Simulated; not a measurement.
# KO2Dy, r2SCAN: a self-consistent calculation at fixed positions

Program: an electronic-structure code (development build), plane waves with its own PAW datasets. The cell is a known structure type with other elements put in, at an estimated volume. It was generated, and needn't be a real material.

## Input

Lengths are in Å, energies in eV and positions fractional. Keys for the starting density, mixing and convergence are left out.

```yaml
crystal:
  lattice:
    - [1.81796858, 3.1488116, 0.0]
    - [-1.81796858, 3.1488116, 0.0]
    - [0.0, -2.09920469, 6.20973178]
  atoms:
    - { symbol: K, position: [0.0, 0.0, 0.0] }
    - { symbol: O, position: [0.23, 0.23, 0.69] }
    - { symbol: O, position: [0.77, 0.77, 0.31] }
    - { symbol: Dy, position: [0.5, 0.5, 0.5] }
kpoints:
  mp_grid: { grid: [6, 6, 3], shift: [0.5, 0.5, 0.0] }
magnetization:
  spin_polarized: false
scf:
  occupations: { method: fermi_dirac, width: 0.1146 }
  lower_state_search: standard
hamiltonian:
  pseudopotentials: { kind: paw }
  xc: r2scan
basis:
  ecutwfc: 500
```

## Result

- Free energy: -13299.0446 eV per cell, -3324.7611 eV per atom (its zero depends on the PAW datasets)
- Energy extrapolated to zero smearing: -13298.9015 eV per cell
- Valence electrons: 41
- k-points at the start of the run: 33
- Spin: not polarised

Electrons near each atom are the smooth valence density's integral over a sphere (radii in Å: K 1.40, O 0.95, Dy 1.40). The spheres may overlap, only waves up to 11 Å⁻¹ are summed, and the values aren't ionic charges.

| Atom | Electrons |
|---|---|
| K 1 | 7.88 |
| O 2 | 5.63 |
| O 3 | 5.63 |
| Dy 4 | 17.74 |

Long-wave Fourier components of the smooth valence density, as its integral over the cell times exp(-iG·r), in electrons:

| h k l | d, Å | Re | Im |
|---|---|---|---|
| 0 0 1 | 6.210 | -14.1 | 0.00 |
| 0 0 2 | 3.105 | 11.2 | 0.00 |
| 0 1 0 | 3.105 | -6.43 | 0.00 |
| 1 0 0 | 3.105 | -6.43 | 0.00 |
| 1 1 -1 | 3.105 | -6.43 | 0.00 |
| 0 1 -1 | 2.983 | 8.67 | 0.00 |
| 1 0 -1 | 2.983 | 8.67 | 0.00 |
| 1 1 0 | 2.983 | 8.66 | 0.00 |
| 1 0 1 | 2.609 | 23.0 | 0.00 |
| 0 1 1 | 2.609 | 23.0 | 0.00 |
| 1 1 -2 | 2.609 | 23.0 | 0.00 |
| 0 1 -2 | 2.405 | -2.14 | 0.00 |
| 1 0 -2 | 2.405 | -2.14 | 0.00 |
| 1 1 1 | 2.405 | -2.13 | 0.00 |

This state isn't known to be the ground state.
